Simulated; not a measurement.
# InMn3N, HSE06: a self-consistent calculation at fixed positions

Program: an electronic-structure code (development build), plane waves with its own PAW datasets. The cell is a known structure type with other elements put in, at an estimated volume. It was generated, and needn't be a real material.

## Input

Lengths are in Å, energies in eV and positions fractional. Keys for the starting density, mixing and convergence are left out.

```yaml
crystal:
  lattice:
    - [4.00227, 0.0, 0.0]
    - [0.0, 4.00227, 0.0]
    - [0.0, 0.0, 4.00227]
  atoms:
    - { symbol: In, position: [0.0, 0.0, 0.0] }
    - { symbol: Mn, position: [0.0, 0.5, 0.5], spin: 4.5 }
    - { symbol: Mn, position: [0.5, 0.0, 0.5], spin: 4.5 }
    - { symbol: Mn, position: [0.5, 0.5, 0.0], spin: 4.5 }
    - { symbol: "N", position: [0.5, 0.5, 0.5] }
kpoints:
  mp_grid: { grid: [3, 3, 3], shift: [0, 0, 0] }
magnetization:
  spin_polarized: true
scf:
  occupations: { method: fermi_dirac }
hamiltonian:
  pseudopotentials: { kind: paw }
  xc: hse06
basis:
  ecutwfc: 420
```

## Result

The hybrid ran on the mesh above. Its free energy and density were then corrected to a 5×5×5 mesh, by adding the change that a PBE run showed between the two meshes.

- Free energy: -17680.3745 eV per cell, -3536.0749 eV per atom (its zero depends on the PAW datasets)
- Valence electrons: 63
- Spin: collinear
- Total spin moment of the cell: about 3.1 μB

Electrons near each atom are the smooth valence density's integral over a sphere (radii in Å: In 1.40, Mn 1.40, N 1.02). The spheres may overlap, only waves up to 11 Å⁻¹ are summed, and the values aren't ionic charges. The spin moments are the program's own, from other spheres that don't overlap.

| Atom | Electrons | Spin moment, μB |
|---|---|---|
| In 1 | 11.81 | -0.10 |
| Mn 2 | 14.71 | -3.46 |
| Mn 3 | 14.74 | 3.29 |
| Mn 4 | 14.74 | 3.29 |
| N 5 | 5.13 | -0.04 |

Long-wave Fourier components of the smooth valence density, as its integral over the cell times exp(-iG·r), in electrons:

| h k l | d, Å | Re | Im |
|---|---|---|---|
| 0 0 1 | 4.002 | -6.59 | 0.00 |
| 0 1 0 | 4.002 | -6.59 | 0.00 |
| 1 0 0 | 4.002 | -6.63 | 0.00 |
| 0 1 1 | 2.830 | 0.37 | 0.00 |
| 0 1 -1 | 2.830 | 0.37 | 0.00 |
| 1 0 1 | 2.830 | 0.41 | 0.00 |
| 1 0 -1 | 2.830 | 0.41 | 0.00 |
| 1 1 0 | 2.830 | 0.41 | 0.00 |
| 1 -1 0 | 2.830 | 0.41 | 0.00 |
| 1 1 1 | 2.311 | 28.9 | 0.00 |
| 1 1 -1 | 2.311 | 28.9 | 0.00 |
| 1 -1 1 | 2.311 | 28.9 | 0.00 |
| 1 -1 -1 | 2.311 | 28.9 | 0.00 |
| 0 0 2 | 2.001 | 29.4 | 0.00 |

This state isn't known to be the ground state.
